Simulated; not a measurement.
# Ca3Li3Pb3, PBE: a self-consistent calculation at fixed positions

Program: an electronic-structure code (development build), plane waves with its own PAW datasets. The cell is strained, with displaced atoms. It was generated, and needn't be a real material.

## Input

Lengths are in Å, energies in eV and positions fractional. Keys for the starting density, mixing and convergence are left out.

```yaml
crystal:
  lattice:
    - [2.446266, 4.236391, 0.062925]
    - [-2.387814, 4.202644, 0.074146]
    - [-0.024998, 0.176308, 10.722768]
  atoms:
    - { symbol: Ca, position: [0.996333, 0.015755, 0.331276] }
    - { symbol: Ca, position: [0.012149, 0.022709, 0.652035] }
    - { symbol: Ca, position: [0.987701, 0.009185, 0.00246] }
    - { symbol: Li, position: [0.681982, 0.664758, 0.221197] }
    - { symbol: Li, position: [0.665646, 0.640737, 0.790677] }
    - { symbol: Li, position: [0.407883, 0.270918, 0.485804] }
    - { symbol: Pb, position: [0.271573, 0.352493, 0.173104] }
    - { symbol: Pb, position: [0.343056, 0.311247, 0.867436] }
    - { symbol: Pb, position: [0.655631, 0.643354, 0.488559] }
kpoints:
  mp_grid: { grid: [4, 4, 2], shift: [0.0, 0.5, 0.0] }
magnetization:
  spin_polarized: false
scf:
  occupations: { method: fermi_dirac }
  lower_state_search: "off"
hamiltonian:
  pseudopotentials: { kind: paw }
  xc: pbe
basis:
  ecutwfc: 420
```

## Result

- Free energy: -41787.2915 eV per cell, -4643.0324 eV per atom (its zero depends on the PAW datasets)
- Energy extrapolated to zero smearing: -41787.2481 eV per cell
- Valence electrons: 81
- k-points at the start of the run: 16
- Spin: not polarised

Electrons near each atom are the smooth valence density's integral over a sphere (radii in Å: Ca 1.40, Li 1.40, Pb 1.40). The spheres may overlap, only waves up to 11 Å⁻¹ are summed, and the values aren't ionic charges.

| Atom | Electrons |
|---|---|
| Ca 1 | 8.52 |
| Ca 2 | 8.43 |
| Ca 3 | 8.46 |
| Li 4 | 2.85 |
| Li 5 | 2.67 |
| Li 6 | 2.81 |
| Pb 7 | 12.19 |
| Pb 8 | 12.15 |
| Pb 9 | 12.25 |

Long-wave Fourier components of the smooth valence density, as its integral over the cell times exp(-iG·r), in electrons:

| h k l | d, Å | Re | Im |
|---|---|---|---|
| 0 0 1 | 10.718 | -0.38 | -3.87 |
| 0 0 2 | 5.359 | 2.85 | 3.43 |
| 1 0 0 | 4.220 | 4.80 | -6.97 |
| 1 1 0 | 4.218 | 2.25 | 1.79 |
| 0 1 0 | 4.169 | 2.29 | -9.98 |
| 1 1 1 | 3.969 | -3.14 | 18.3 |
| 1 0 1 | 3.942 | 0.79 | -17.9 |
| 0 1 1 | 3.912 | 0.74 | -11.5 |
| 1 0 -1 | 3.910 | 3.41 | -12.0 |
| 1 1 -1 | 3.882 | -4.27 | 13.7 |
| 0 1 -1 | 3.859 | -0.35 | -15.4 |
| 0 0 3 | 3.573 | -10.4 | 5.98 |
| 1 1 2 | 3.368 | 1.37 | -7.14 |
| 1 0 2 | 3.335 | -4.11 | 3.06 |

This state isn't known to be the ground state.
